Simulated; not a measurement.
# Br6HfLa2, HSE06: a self-consistent calculation at fixed positions

Program: an electronic-structure code (development build), plane waves with its own PAW datasets. The cell is a known structure type with other elements put in, then strained and with its atoms displaced. It was generated, and needn't be a real material.

## Input

Lengths are in Å, energies in eV and positions fractional. Keys for the starting density, mixing and convergence are left out.

```yaml
crystal:
  lattice:
    - [-0.095196, 5.168634, 5.294738]
    - [5.163175, 0.059618, 5.139924]
    - [5.176689, 5.027335, 0.046103]
  atoms:
    - { symbol: Br, position: [0.737322, 0.207934, 0.267754] }
    - { symbol: Br, position: [0.245171, 0.742534, 0.247158] }
    - { symbol: Br, position: [0.249914, 0.775001, 0.755191] }
    - { symbol: Br, position: [0.710632, 0.25439, 0.742069] }
    - { symbol: Br, position: [0.227291, 0.252197, 0.815806] }
    - { symbol: Br, position: [0.722183, 0.747009, 0.293655] }
    - { symbol: Hf, position: [0.000981, 0.981572, 0.0172] }
    - { symbol: La, position: [0.230609, 0.283584, 0.257609] }
    - { symbol: La, position: [0.694158, 0.78034, 0.796136] }
kpoints:
  mp_grid: { grid: [2, 2, 2], shift: [0, 0, 0] }
magnetization:
  spin_polarized: false
scf:
  occupations: { method: fermi_dirac }
hamiltonian:
  pseudopotentials: { kind: paw }
  xc: hse06
basis:
  ecutwfc: 420
```

## Result

The hybrid ran on the mesh above. Its free energy and density were then corrected to a 3×3×3 mesh, by adding the change that a PBE run showed between the two meshes.

- Free energy: -44950.5563 eV per cell, -4994.5063 eV per atom (its zero depends on the PAW datasets)
- Valence electrons: 90
- k-points at the start of the run: 8
- Spin: not polarised

Electrons near each atom are the smooth valence density's integral over a sphere (radii in Å: Br 1.40, Hf 1.40, La 1.40). The spheres may overlap, only waves up to 11 Å⁻¹ are summed, and the values aren't ionic charges.

| Atom | Electrons |
|---|---|
| Br 1 | 6.20 |
| Br 2 | 6.25 |
| Br 3 | 6.21 |
| Br 4 | 6.09 |
| Br 5 | 6.16 |
| Br 6 | 6.13 |
| Hf 7 | 24.21 |
| La 8 | 8.05 |
| La 9 | 8.05 |

Long-wave Fourier components of the smooth valence density, as its integral over the cell times exp(-iG·r), in electrons:

| h k l | d, Å | Re | Im |
|---|---|---|---|
| 1 0 0 | 6.108 | 19.4 | -0.79 |
| 1 1 1 | 5.961 | 23.3 | 0.17 |
| 0 0 1 | 5.886 | 24.8 | -3.02 |
| 0 1 0 | 5.868 | 24.3 | 2.80 |
| 0 1 1 | 5.216 | 18.8 | 2.65 |
| 1 1 0 | 5.191 | 17.7 | 2.77 |
| 1 0 1 | 5.065 | 18.0 | -7.54 |
| 1 0 -1 | 3.717 | 22.1 | 2.19 |
| 2 1 1 | 3.698 | 22.4 | -0.81 |
| 1 -1 0 | 3.662 | 21.0 | 2.39 |
| 1 2 1 | 3.642 | 22.0 | 1.16 |
| 1 1 2 | 3.606 | 20.5 | -10.1 |
| 0 1 -1 | 3.557 | 21.2 | 2.46 |
| 2 1 0 | 3.181 | 17.3 | 2.03 |

This state isn't known to be the ground state.
